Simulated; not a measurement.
# ZrCs2F6, PBE: a self-consistent calculation at fixed positions

Program: an electronic-structure code (development build), plane waves with its own PAW datasets. The cell is a known structure type with other elements put in, at an estimated volume. It was generated, and needn't be a real material.

## Input

Lengths are in Å, energies in eV and positions fractional. Keys for the starting density, mixing and convergence are left out.

```yaml
crystal:
  lattice:
    - [6.17643, 0.0, 0.0]
    - [-3.088215, 5.348949, 0.0]
    - [0.0, 0.0, 4.974546]
  atoms:
    - { symbol: Zr, position: [0.0, 0.0, 0.0] }
    - { symbol: Cs, position: [0.6667, 0.3333, 0.3072] }
    - { symbol: Cs, position: [0.3333, 0.6667, 0.6928] }
    - { symbol: F, position: [0.144, 0.856, 0.2083] }
    - { symbol: F, position: [0.144, 0.288, 0.2083] }
    - { symbol: F, position: [0.712, 0.856, 0.2083] }
    - { symbol: F, position: [0.856, 0.144, 0.7917] }
    - { symbol: F, position: [0.288, 0.144, 0.7917] }
    - { symbol: F, position: [0.856, 0.712, 0.7917] }
kpoints:
  mp_grid: { grid: [4, 4, 4], shift: [0.0, 0.0, 0.5] }
magnetization:
  spin_polarized: false
scf:
  occupations: { method: fermi_dirac, width: 0.0354 }
  lower_state_search: "off"
hamiltonian:
  pseudopotentials: { kind: paw }
  xc: pbe
basis:
  ecutwfc: 420
```

## Result

- Free energy: -20387.1797 eV per cell, -2265.2422 eV per atom (its zero depends on the PAW datasets)
- Energy extrapolated to zero smearing: -20387.1797 eV per cell
- Valence electrons: 72
- k-points at the start of the run: 20
- Spin: not polarised

Electrons near each atom are the smooth valence density's integral over a sphere (radii in Å: Zr 1.40, Cs 1.40, F 0.96). The spheres may overlap, only waves up to 11 Å⁻¹ are summed, and the values aren't ionic charges.

| Atom | Electrons |
|---|---|
| Zr 1 | 12.13 |
| Cs 2 | 6.71 |
| Cs 3 | 6.71 |
| F 4 | 6.81 |
| F 5 | 6.82 |
| F 6 | 6.82 |
| F 7 | 6.81 |
| F 8 | 6.82 |
| F 9 | 6.82 |

Long-wave Fourier components of the smooth valence density, as its integral over the cell times exp(-iG·r), in electrons:

| h k l | d, Å | Re | Im |
|---|---|---|---|
| 0 1 0 | 5.349 | 16.1 | 0.00 |
| 1 0 0 | 5.349 | 16.1 | 0.00 |
| 1 -1 0 | 5.349 | 16.1 | 0.00 |
| 0 0 1 | 4.974 | 14.8 | 0.00 |
| 0 1 1 | 3.643 | 11.9 | 0.00 |
| 0 1 -1 | 3.643 | 11.4 | 0.00 |
| 1 0 1 | 3.643 | 11.4 | 0.00 |
| 1 0 -1 | 3.643 | 11.9 | 0.00 |
| 1 -1 1 | 3.643 | 11.9 | 0.00 |
| 1 -1 -1 | 3.643 | 11.4 | 0.00 |
| 1 1 0 | 3.088 | 3.24 | 0.00 |
| 2 -1 0 | 3.088 | 3.24 | 0.00 |
| 1 -2 0 | 3.088 | 3.24 | 0.00 |
| 0 2 0 | 2.675 | -11.2 | 0.00 |

This state isn't known to be the ground state.
